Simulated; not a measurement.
# BaGd2CoO5, PBE: a self-consistent calculation at fixed positions

Program: an electronic-structure code (development build), plane waves with its own PAW datasets. The cell is strained, with displaced atoms. It was generated, and needn't be a real material.

## Input

Lengths are in Å, energies in eV and positions fractional. Keys for the starting density, mixing and convergence are left out.

```yaml
crystal:
  lattice:
    - [0.015616, 5.957887, 0.008696]
    - [3.840154, 0.010046, 0.005058]
    - [1.920091, 2.975344, -5.904437]
  atoms:
    - { symbol: Ba, position: [0.992583, 0.9922, 0.002009] }
    - { symbol: Gd, position: [0.694645, 0.203447, 0.592292] }
    - { symbol: Gd, position: [0.290101, 0.786901, 0.408653] }
    - { symbol: Co, position: [0.501054, 0.504695, 0.995006] }
    - { symbol: O, position: [0.50441, 0.984332, 0.998242] }
    - { symbol: O, position: [0.10722, 0.342161, 0.305756] }
    - { symbol: O, position: [0.587869, 0.348845, 0.292316] }
    - { symbol: O, position: [0.907886, 0.649943, 0.693851] }
    - { symbol: O, position: [0.410419, 0.649279, 0.697311] }
kpoints:
  mp_grid: { grid: [4, 5, 3], shift: [0.5, 0.5, 0.0] }
magnetization:
  spin_polarized: false
scf:
  occupations: { method: fermi_dirac }
  lower_state_search: "off"
hamiltonian:
  pseudopotentials: { kind: paw }
  xc: pbe
basis:
  ecutwfc: 420
```

## Result

- Free energy: -32572.9432 eV per cell, -3619.2159 eV per atom (its zero depends on the PAW datasets)
- Energy extrapolated to zero smearing: -32572.0909 eV per cell
- Valence electrons: 93
- k-points at the start of the run: 30
- Spin: not polarised

Electrons near each atom are the smooth valence density's integral over a sphere (radii in Å: Ba 1.40, Gd 1.40, Co 1.39, O 0.95). The spheres may overlap, only waves up to 11 Å⁻¹ are summed, and the values aren't ionic charges.

| Atom | Electrons |
|---|---|
| Ba 1 | 7.32 |
| Gd 2 | 15.88 |
| Gd 3 | 15.93 |
| Co 4 | 16.78 |
| O 5 | 5.70 |
| O 6 | 5.59 |
| O 7 | 5.59 |
| O 8 | 5.59 |
| O 9 | 5.60 |

Long-wave Fourier components of the smooth valence density, as its integral over the cell times exp(-iG·r), in electrons:

| h k l | d, Å | Re | Im |
|---|---|---|---|
| 0 0 1 | 5.911 | -4.35 | 0.41 |
| 1 0 0 | 5.327 | -23.1 | -0.33 |
| 1 0 1 | 5.314 | -22.8 | 0.35 |
| 0 1 0 | 3.655 | -9.35 | 1.13 |
| 0 1 1 | 3.650 | -8.37 | 0.52 |
| 1 0 -1 | 3.291 | 3.79 | 1.75 |
| 1 0 2 | 3.283 | 4.87 | 0.46 |
| 1 1 1 | 3.235 | -9.35 | -1.77 |
| 1 -1 0 | 3.220 | -9.39 | 0.48 |
| 2 0 1 | 2.979 | 23.2 | 2.70 |
| 0 0 2 | 2.956 | 14.4 | 0.25 |
| 1 1 0 | 2.843 | 27.8 | 1.15 |
| 1 1 2 | 2.834 | 27.2 | 0.53 |
| 1 -1 1 | 2.829 | 27.7 | 0.52 |

This state isn't known to be the ground state.
